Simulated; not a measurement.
# CsNb, a composed functional: a self-consistent calculation at fixed positions

Program: an electronic-structure code (development build), plane waves with its own PAW datasets. The cell is a known structure type with other elements put in, at an estimated volume. It was generated, and needn't be a real material.

## Input

Lengths are in Å, energies in eV and positions fractional. Keys for the starting density, mixing and convergence are left out.

```yaml
crystal:
  lattice:
    - [3.693076, 0.0, 0.0]
    - [0.0, 3.693076, 0.0]
    - [0.0, 0.0, 4.949658]
  atoms:
    - { symbol: Cs, position: [0.5, 0.5, 0.5] }
    - { symbol: Nb, position: [0.0, 0.0, 0.0] }
kpoints:
  mp_grid: { grid: [5, 5, 4], shift: [0.5, 0.5, 0.0] }
magnetization:
  spin_polarized: false
scf:
  occupations: { method: gaussian, width: 0.0659 }
  lower_state_search: "off"
hamiltonian:
  pseudopotentials: { kind: paw }
  xc: { exchange: rpbe, correlation: none }
basis:
  ecutwfc: 420
```

## Result

- Free energy: -10095.9949 eV per cell, -5047.9974 eV per atom (its zero depends on the PAW datasets)
- Energy extrapolated to zero smearing: -10095.9894 eV per cell
- Valence electrons: 22
- k-points at the start of the run: 18
- Spin: not polarised

Electrons near each atom are the smooth valence density's integral over a sphere (radii in Å: Cs 1.40, Nb 1.40). The spheres may overlap, only waves up to 11 Å⁻¹ are summed, and the values aren't ionic charges.

| Atom | Electrons |
|---|---|
| Cs 1 | 6.75 |
| Nb 2 | 10.99 |

Long-wave Fourier components of the smooth valence density, as its integral over the cell times exp(-iG·r), in electrons:

| h k l | d, Å | Re | Im |
|---|---|---|---|
| 0 0 1 | 4.950 | 4.24 | 0.00 |
| 0 1 0 | 3.693 | 3.99 | 0.00 |
| 1 0 0 | 3.693 | 3.99 | 0.00 |
| 0 1 1 | 2.960 | 9.44 | 0.00 |
| 0 1 -1 | 2.960 | 9.44 | 0.00 |
| 1 0 1 | 2.960 | 9.44 | 0.00 |
| 1 0 -1 | 2.960 | 9.44 | 0.00 |
| 1 1 0 | 2.611 | 7.81 | 0.00 |
| 1 -1 0 | 2.611 | 7.81 | 0.00 |
| 0 0 2 | 2.475 | 7.11 | 0.00 |
| 1 1 1 | 2.310 | 3.37 | 0.00 |
| 1 1 -1 | 2.310 | 3.37 | 0.00 |
| 1 -1 1 | 2.310 | 3.37 | 0.00 |
| 1 -1 -1 | 2.310 | 3.37 | 0.00 |

This state isn't known to be the ground state.
